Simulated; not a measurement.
# Ge2LaGa, a composed functional: a self-consistent calculation at fixed positions

Program: an electronic-structure code (development build), plane waves with its own PAW datasets. The cell is a known structure type with other elements put in, then strained and with its atoms displaced. It was generated, and needn't be a real material.

## Input

Lengths are in Å, energies in eV and positions fractional. Keys for the starting density, mixing and convergence are left out.

```yaml
crystal:
  lattice:
    - [0.004219, 3.464927, 3.439549]
    - [3.462951, 0.000907, 3.442861]
    - [3.465388, 3.470676, -0.00153]
  atoms:
    - { symbol: Ge, position: [0.211471, 0.292686, 0.199642] }
    - { symbol: Ge, position: [0.683937, 0.774287, 0.76667] }
    - { symbol: La, position: [0.498741, 0.49679, 0.524781] }
    - { symbol: Ga, position: [0.004342, 0.930569, 0.033421] }
kpoints:
  mp_grid: { grid: [3, 3, 3], shift: [0, 0, 0] }
magnetization:
  spin_polarized: false
scf:
  occupations: { method: fermi_dirac, width: 0.0102 }
hamiltonian:
  pseudopotentials: { kind: paw }
  xc:
    exchange: pbe
    correlation: pbe
    exx: [{ coeff: 0.277, omega: 0.896 }, { coeff: 0.046 }]
basis:
  ecutwfc: 420
```

## Result

The hybrid ran on the mesh above. Its free energy and density were then corrected to a 5×5×5 mesh, by adding the change that a PBE run showed between the two meshes.

- Free energy: -18629.2604 eV per cell, -4657.3151 eV per atom (its zero depends on the PAW datasets)
- Valence electrons: 52
- k-points at the start of the run: 14
- Spin: not polarised

Electrons near each atom are the smooth valence density's integral over a sphere (radii in Å: Ge 1.40, La 1.40, Ga 1.40). The spheres may overlap, only waves up to 11 Å⁻¹ are summed, and the values aren't ionic charges.

| Atom | Electrons |
|---|---|
| Ge 1 | 13.01 |
| Ge 2 | 12.93 |
| La 3 | 8.42 |
| Ga 4 | 11.93 |

Long-wave Fourier components of the smooth valence density, as its integral over the cell times exp(-iG·r), in electrons:

| h k l | d, Å | Re | Im |
|---|---|---|---|
| 0 0 1 | 3.996 | 8.89 | -0.70 |
| 1 1 1 | 3.993 | 2.82 | 2.55 |
| 0 1 0 | 3.992 | 2.17 | 4.47 |
| 1 0 0 | 3.987 | 2.59 | -0.91 |
| 1 0 1 | 3.467 | -4.39 | -11.8 |
| 0 1 1 | 3.462 | -6.11 | 3.65 |
| 1 1 0 | 3.442 | -6.62 | 1.57 |
| 1 1 2 | 2.452 | 25.9 | 4.48 |
| 1 -1 0 | 2.448 | 24.3 | 5.08 |
| 0 1 -1 | 2.445 | 24.4 | 0.19 |
| 1 2 1 | 2.442 | 25.9 | 4.71 |
| 2 1 1 | 2.441 | 24.9 | 9.96 |
| 1 0 -1 | 2.440 | 26.1 | 5.45 |
| 1 0 2 | 2.091 | 0.65 | -5.23 |

This state isn't known to be the ground state.
